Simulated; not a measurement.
# C4B4NdLa, r2SCAN: a self-consistent calculation at fixed positions

Program: an electronic-structure code (development build), plane waves with its own PAW datasets. The cell is a crystal's, with a point defect. It was generated, and needn't be a real material.

## Input

Lengths are in Å, energies in eV and positions fractional. Keys for the starting density, mixing and convergence are left out.

```yaml
crystal:
  lattice:
    - [5.426126, -0.079257, 0.007663]
    - [-0.079257, 5.384653, -0.020005]
    - [0.005362, -0.013999, 3.725512]
  atoms:
    - { symbol: C, position: [0.17101, 0.674899, 0.56106] }
    - { symbol: C, position: [0.328589, 0.188111, 0.442647] }
    - { symbol: C, position: [0.835883, 0.341743, 0.501634] }
    - { symbol: C, position: [0.642777, 0.87873, 0.57226] }
    - { symbol: B, position: [0.340952, 0.853509, 0.428532] }
    - { symbol: B, position: [0.15122, 0.381054, 0.49244] }
    - { symbol: B, position: [0.649404, 0.140623, 0.551355] }
    - { symbol: B, position: [0.845368, 0.623281, 0.541357] }
    - { symbol: Nd, position: [0.011092, 0.98014, 0.993786] }
    - { symbol: La, position: [0.531317, 0.529723, 0.979668] }
kpoints:
  mp_grid: { grid: [4, 4, 5], shift: [0.5, 0.5, 0.5] }
magnetization:
  spin_polarized: false
scf:
  occupations: { method: fermi_dirac, width: 0.0101 }
  lower_state_search: standard
hamiltonian:
  pseudopotentials: { kind: paw }
  xc: r2scan
basis:
  ecutwfc: 500
```

## Result

- Free energy: -15241.1850 eV per cell, -1524.1185 eV per atom (its zero depends on the PAW datasets)
- Energy extrapolated to zero smearing: -15241.1816 eV per cell
- Valence electrons: 53
- k-points at the start of the run: 40
- Spin: not polarised

Electrons near each atom are the smooth valence density's integral over a sphere (radii in Å: C 1.06, B 1.15, Nd 1.40, La 1.40). The spheres may overlap, only waves up to 11 Å⁻¹ are summed, and the values aren't ionic charges.

| Atom | Electrons |
|---|---|
| C 1 | 4.38 |
| C 2 | 4.13 |
| C 3 | 4.37 |
| C 4 | 4.27 |
| B 5 | 3.72 |
| B 6 | 3.76 |
| B 7 | 3.99 |
| B 8 | 3.51 |
| Nd 9 | 11.66 |
| La 10 | 8.47 |

Long-wave Fourier components of the smooth valence density, as its integral over the cell times exp(-iG·r), in electrons:

| h k l | d, Å | Re | Im |
|---|---|---|---|
| 1 0 0 | 5.424 | 2.70 | 0.30 |
| 0 1 0 | 5.383 | 2.88 | 2.30 |
| 1 -1 0 | 3.878 | 7.23 | -1.34 |
| 1 1 0 | 3.766 | 8.24 | -1.11 |
| 0 0 1 | 3.725 | -3.98 | 2.60 |
| 1 0 1 | 3.075 | 0.40 | 0.74 |
| 0 1 -1 | 3.074 | 4.89 | 2.95 |
| 1 0 -1 | 3.067 | 4.82 | 0.35 |
| 0 1 1 | 3.053 | 0.87 | 1.73 |
| 2 0 0 | 2.712 | 2.91 | -2.32 |
| 1 -1 1 | 2.696 | 12.1 | -1.85 |
| 0 2 0 | 2.691 | 4.28 | 1.11 |
| 1 -1 -1 | 2.677 | 14.3 | -1.02 |
| 1 1 -1 | 2.653 | 13.0 | -1.70 |

This state isn't known to be the ground state.
